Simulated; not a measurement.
# Tl3Se3As, a composed functional: a self-consistent calculation at fixed positions

Program: an electronic-structure code (development build), plane waves with its own PAW datasets. The cell is disordered. It was generated, and needn't be a real material.

## Input

Lengths are in Å, energies in eV and positions fractional. Keys for the starting density, mixing and convergence are left out.

```yaml
crystal:
  lattice:
    - [7.405369, -0.601271, 0.480764]
    - [-0.636351, 5.434286, 0.704974]
    - [-0.495997, 0.427881, 5.241298]
  atoms:
    - { symbol: Tl, position: [0.092079, 0.437569, 0.288297] }
    - { symbol: Tl, position: [0.865, 0.905635, 0.17197] }
    - { symbol: Tl, position: [0.244095, 0.188271, 0.846154] }
    - { symbol: Se, position: [0.568131, 0.611712, 0.595139] }
    - { symbol: Se, position: [0.456261, 0.762562, 0.053163] }
    - { symbol: Se, position: [0.957666, 0.643354, 0.735833] }
    - { symbol: As, position: [0.6382, 0.318462, 0.214826] }
kpoints:
  mp_grid: { grid: [3, 4, 4], shift: [0.5, 0.5, 0.0] }
magnetization:
  spin_polarized: false
scf:
  occupations: { method: fermi_dirac }
  lower_state_search: "off"
hamiltonian:
  pseudopotentials: { kind: paw }
  xc: { exchange: { slater: 0.29, b88: 0.71 }, correlation: lyp }
basis:
  ecutwfc: 420
```

## Result

- Free energy: -55186.9234 eV per cell, -7883.8462 eV per atom (its zero depends on the PAW datasets)
- Energy extrapolated to zero smearing: -55186.8440 eV per cell
- Valence electrons: 102
- k-points at the start of the run: 24
- Spin: not polarised

Electrons near each atom are the smooth valence density's integral over a sphere (radii in Å: Tl 1.40, Se 1.40, As 1.40). The spheres may overlap, only waves up to 11 Å⁻¹ are summed, and the values aren't ionic charges.

| Atom | Electrons |
|---|---|
| Tl 1 | 11.25 |
| Tl 2 | 11.26 |
| Tl 3 | 11.21 |
| Se 4 | 14.69 |
| Se 5 | 14.77 |
| Se 6 | 14.80 |
| As 7 | 13.57 |

Long-wave Fourier components of the smooth valence density, as the integral over the cell of the density times exp(-iG·r), in electrons:

| h k l | d, Å | Re | Im |
|---|---|---|---|
| 1 0 0 | 7.315 | -4.76 | 7.48 |
| 0 1 0 | 5.294 | -20.6 | 14.3 |
| 0 0 1 | 5.156 | 11.4 | -5.91 |
| 1 -1 0 | 4.718 | 10.7 | -0.24 |
| 1 0 1 | 4.224 | 6.41 | -1.82 |
| 1 0 -1 | 4.205 | -13.6 | -11.8 |
| 0 1 1 | 4.168 | 3.10 | -4.25 |
| 1 1 0 | 3.959 | -6.65 | -6.35 |
| 1 -1 -1 | 3.861 | -19.4 | -7.36 |
| 2 0 0 | 3.658 | 21.0 | -7.59 |
| 1 1 1 | 3.421 | 8.33 | -17.4 |
| 0 1 -1 | 3.351 | 26.4 | 4.93 |
| 2 -1 0 | 3.305 | 5.02 | -9.06 |
| 1 -1 1 | 3.194 | 7.57 | 15.0 |

This state isn't known to be the ground state.
